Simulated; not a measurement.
# Cu2Li2O6, r2SCAN: a self-consistent calculation at fixed positions

Program: an electronic-structure code (development build), plane waves with its own PAW datasets. The cell is a known structure type with other elements put in, at an estimated volume. It was generated, and needn't be a real material.

## Input

Lengths are in Å, energies in eV and positions fractional. Keys for the starting density, mixing and convergence are left out.

```yaml
crystal:
  lattice:
    - [3.61717991, 3.61717991, 0.0]
    - [3.61717991, -3.61717991, 0.0]
    - [0.0, 0.0, 3.61717991]
  atoms:
    - { symbol: Cu, position: [0.0, 0.5, 0.5], spin: 1.0 }
    - { symbol: Cu, position: [0.5, 0.0, 0.5], spin: 1.0 }
    - { symbol: Li, position: [0.0, 0.0, 0.0] }
    - { symbol: Li, position: [0.5, 0.5, 0.0] }
    - { symbol: O, position: [0.0, 0.5, 0.0] }
    - { symbol: O, position: [0.5, 0.0, 0.0] }
    - { symbol: O, position: [0.25, 0.75, 0.5] }
    - { symbol: O, position: [0.75, 0.25, 0.5] }
    - { symbol: O, position: [0.25, 0.25, 0.5] }
    - { symbol: O, position: [0.75, 0.75, 0.5] }
kpoints:
  mp_grid: { grid: [4, 4, 5], shift: [0.0, 0.0, 0.0] }
magnetization:
  spin_polarized: true
scf:
  occupations: { method: fermi_dirac }
hamiltonian:
  pseudopotentials: { kind: paw }
  xc: r2scan
basis:
  ecutwfc: 500
```

## Result

- Free energy: -17072.2570 eV per cell, -1707.2257 eV per atom (its zero depends on the PAW datasets)
- Energy extrapolated to zero smearing: -17072.1588 eV per cell
- Valence electrons: 80
- k-points at the start of the run: 18
- Spin: collinear
- Total spin moment of the cell: about -3.0 μB

Electrons near each atom are the smooth valence density's integral over a sphere (radii in Å: Cu 1.40, Li 1.40, O 0.95). The spheres may overlap, only waves up to 11 Å⁻¹ are summed, and the values aren't ionic charges. The spin moments are the program's own, from other spheres that don't overlap.

| Atom | Electrons | Spin moment, μB |
|---|---|---|
| Cu 1 | 20.87 | -0.07 |
| Cu 2 | 20.87 | -0.07 |
| Li 3 | 2.55 | 0.01 |
| Li 4 | 2.55 | 0.01 |
| O 5 | 5.61 | -0.42 |
| O 6 | 5.61 | -0.42 |
| O 7 | 5.61 | -0.45 |
| O 8 | 5.61 | -0.45 |
| O 9 | 5.61 | -0.45 |
| O 10 | 5.61 | -0.45 |

Long-wave Fourier components of the smooth valence density, as its integral over the cell times exp(-iG·r), in electrons:

| h k l | d, Å | Re | Im |
|---|---|---|---|
| 0 0 1 | 3.617 | -36.5 | 0.00 |
| 1 1 0 | 3.617 | -36.5 | 0.00 |
| 1 -1 0 | 3.617 | -36.5 | 0.00 |
| 0 2 0 | 2.558 | 21.8 | 0.00 |
| 1 1 1 | 2.558 | 21.8 | 0.00 |
| 1 1 -1 | 2.558 | 21.8 | 0.00 |
| 1 -1 1 | 2.558 | 21.8 | 0.00 |
| 1 -1 -1 | 2.558 | 21.8 | 0.00 |
| 2 0 0 | 2.558 | 21.8 | 0.00 |
| 0 2 1 | 2.088 | -1.36 | 0.00 |
| 0 2 -1 | 2.088 | -1.36 | 0.00 |
| 2 0 1 | 2.088 | -1.36 | 0.00 |
| 2 0 -1 | 2.088 | -1.36 | 0.00 |
| 0 0 2 | 1.809 | 38.9 | 0.00 |

This state isn't known to be the ground state.
